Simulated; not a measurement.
# K2Zn2Sb2, r2SCAN: a self-consistent calculation at fixed positions

Program: an electronic-structure code (development build), plane waves with its own PAW datasets. The cell is a known structure type with other elements put in, then strained and with its atoms displaced. It was generated, and needn't be a real material.

## Input

Lengths are in Å, energies in eV and positions fractional. Keys for the starting density, mixing and convergence are left out.

```yaml
crystal:
  lattice:
    - [4.524211, 0.014193, 0.037682]
    - [-2.249814, 3.744003, -0.134996]
    - [0.091168, -0.324499, 10.560038]
  atoms:
    - { symbol: K, position: [0.964656, 0.024525, 0.008931] }
    - { symbol: K, position: [0.999807, 0.072811, 0.496954] }
    - { symbol: Zn, position: [0.31283, 0.628688, 0.760732] }
    - { symbol: Zn, position: [0.71988, 0.391324, 0.227823] }
    - { symbol: Sb, position: [0.269692, 0.694117, 0.24976] }
    - { symbol: Sb, position: [0.7182, 0.35829, 0.746615] }
kpoints:
  mp_grid: { grid: [5, 5, 2], shift: [0.0, 0.0, 0.5] }
magnetization:
  spin_polarized: false
scf:
  occupations: { method: fermi_dirac, width: 0.0671 }
  lower_state_search: "off"
hamiltonian:
  pseudopotentials: { kind: paw }
  xc: r2scan
basis:
  ecutwfc: 500
```

## Result

- Free energy: -22735.8530 eV per cell, -3789.3088 eV per atom (its zero depends on the PAW datasets)
- Energy extrapolated to zero smearing: -22735.8501 eV per cell
- Valence electrons: 72
- k-points at the start of the run: 25
- Spin: not polarised

Electrons near each atom are the smooth valence density's integral over a sphere (radii in Å: K 1.40, Zn 1.40, Sb 1.40). The spheres may overlap, only waves up to 11 Å⁻¹ are summed, and the values aren't ionic charges.

| Atom | Electrons |
|---|---|
| K 1 | 7.85 |
| K 2 | 7.84 |
| Zn 3 | 11.39 |
| Zn 4 | 11.56 |
| Sb 5 | 13.43 |
| Sb 6 | 13.32 |

Long-wave Fourier components of the smooth valence density, as the integral over the cell of the density times exp(-iG·r), in electrons:

| h k l | d, Å | Re | Im |
|---|---|---|---|
| 0 0 1 | 10.544 | 2.10 | -0.54 |
| 0 0 2 | 5.272 | -31.3 | -2.57 |
| 1 0 0 | 3.885 | 3.21 | 1.77 |
| 1 -1 0 | 3.860 | -13.6 | 1.89 |
| 0 1 0 | 3.746 | -12.7 | -0.98 |
| 1 -1 1 | 3.680 | -4.14 | 2.01 |
| 1 0 -1 | 3.666 | 2.34 | 4.82 |
| 1 0 1 | 3.625 | -3.43 | -1.32 |
| 0 1 -1 | 3.600 | -5.92 | 4.10 |
| 1 -1 -1 | 3.572 | 3.15 | -3.59 |
| 0 0 3 | 3.515 | -5.03 | -1.86 |
| 0 1 1 | 3.463 | 4.10 | -1.05 |
| 1 -1 2 | 3.186 | 28.0 | 7.24 |
| 1 0 -2 | 3.153 | 14.3 | 1.34 |

This state isn't known to be the ground state.
